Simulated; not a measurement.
# PrN, LDA +U with spin-orbit coupling: a self-consistent calculation at fixed positions

Program: an electronic-structure code (development build), plane waves with its own PAW datasets. The cell is a known structure type with other elements put in, at an estimated volume. It was generated, and needn't be a real material.

## Input

Lengths are in Å, energies in eV and positions fractional. Keys for the starting density, mixing and convergence are left out.

```yaml
crystal:
  lattice:
    - [0.0, 2.50362798, 2.50362798]
    - [2.50362798, 0.0, 2.50362798]
    - [2.50362798, 2.50362798, 0.0]
  atoms:
    - { symbol: Pr, position: [0.0, 0.0, 0.0] }
    - { symbol: "N", position: [0.5, 0.5, 0.5] }
kpoints:
  mp_grid: { grid: [6, 6, 6], shift: [0.0, 0.0, 0.0] }
magnetization:
  noncollinear: true
  spin_orbit: true
scf:
  occupations: { method: fermi_dirac, width: 0.0789 }
hamiltonian:
  pseudopotentials: { kind: paw_fr }
  xc: lda
  hubbard:
    projectors: all-electron-ortho-atomic
    sites: [{ species: Pr, l: f, u_eff: 5.41 }]
basis:
  ecutwfc: 420
```

## Result

- Free energy: -7133.3693 eV per cell, -3566.6847 eV per atom (its zero depends on the PAW datasets)
- Energy extrapolated to zero smearing: -7133.3668 eV per cell
- Valence electrons: 18
- k-points at the start of the run: 16
- Spin: spinor wavefunctions, with every site's spin moment under 0.01 μB

Electrons near each atom are the smooth valence density's integral over a sphere (radii in Å: Pr 1.40, N 1.02). The spheres may overlap, only waves up to 11 Å⁻¹ are summed, and the values aren't ionic charges.

| Atom | Electrons |
|---|---|
| Pr 1 | 10.57 |
| N 2 | 4.81 |

Eigenvalues of the Hubbard occupation matrices (spin and orbital together):

- Pr 1 4f: 0.01 0.01 0.01 0.01 0.01 0.01 0.02 0.02 0.02 0.02 0.02 0.02 0.98 0.98

Long-wave Fourier components of the smooth valence density, as its integral over the cell times exp(-iG·r), in electrons:

| h k l | d, Å | Re | Im |
|---|---|---|---|
| 0 0 1 | 2.891 | 1.94 | 0.00 |
| 0 1 0 | 2.891 | 1.94 | 0.00 |
| 1 0 0 | 2.891 | 1.94 | 0.00 |
| 1 1 1 | 2.891 | 1.94 | 0.00 |
| 0 1 1 | 2.504 | 7.09 | 0.00 |
| 1 0 1 | 2.504 | 7.09 | 0.00 |
| 1 1 0 | 2.504 | 7.09 | 0.00 |
| 1 2 1 | 1.770 | 3.07 | 0.00 |
| 2 1 1 | 1.770 | 3.07 | 0.00 |
| 0 1 -1 | 1.770 | 3.07 | 0.00 |
| 1 0 -1 | 1.770 | 3.07 | 0.00 |
| 1 1 2 | 1.770 | 3.07 | 0.00 |
| 1 -1 0 | 1.770 | 3.07 | 0.00 |
| 0 1 2 | 1.510 | -0.43 | 0.00 |

A later search on this cell and these settings reached a state 284 meV per atom lower, so the state above isn't the ground state. An open f shell has many self-consistent states, and a run often ends in a higher one.
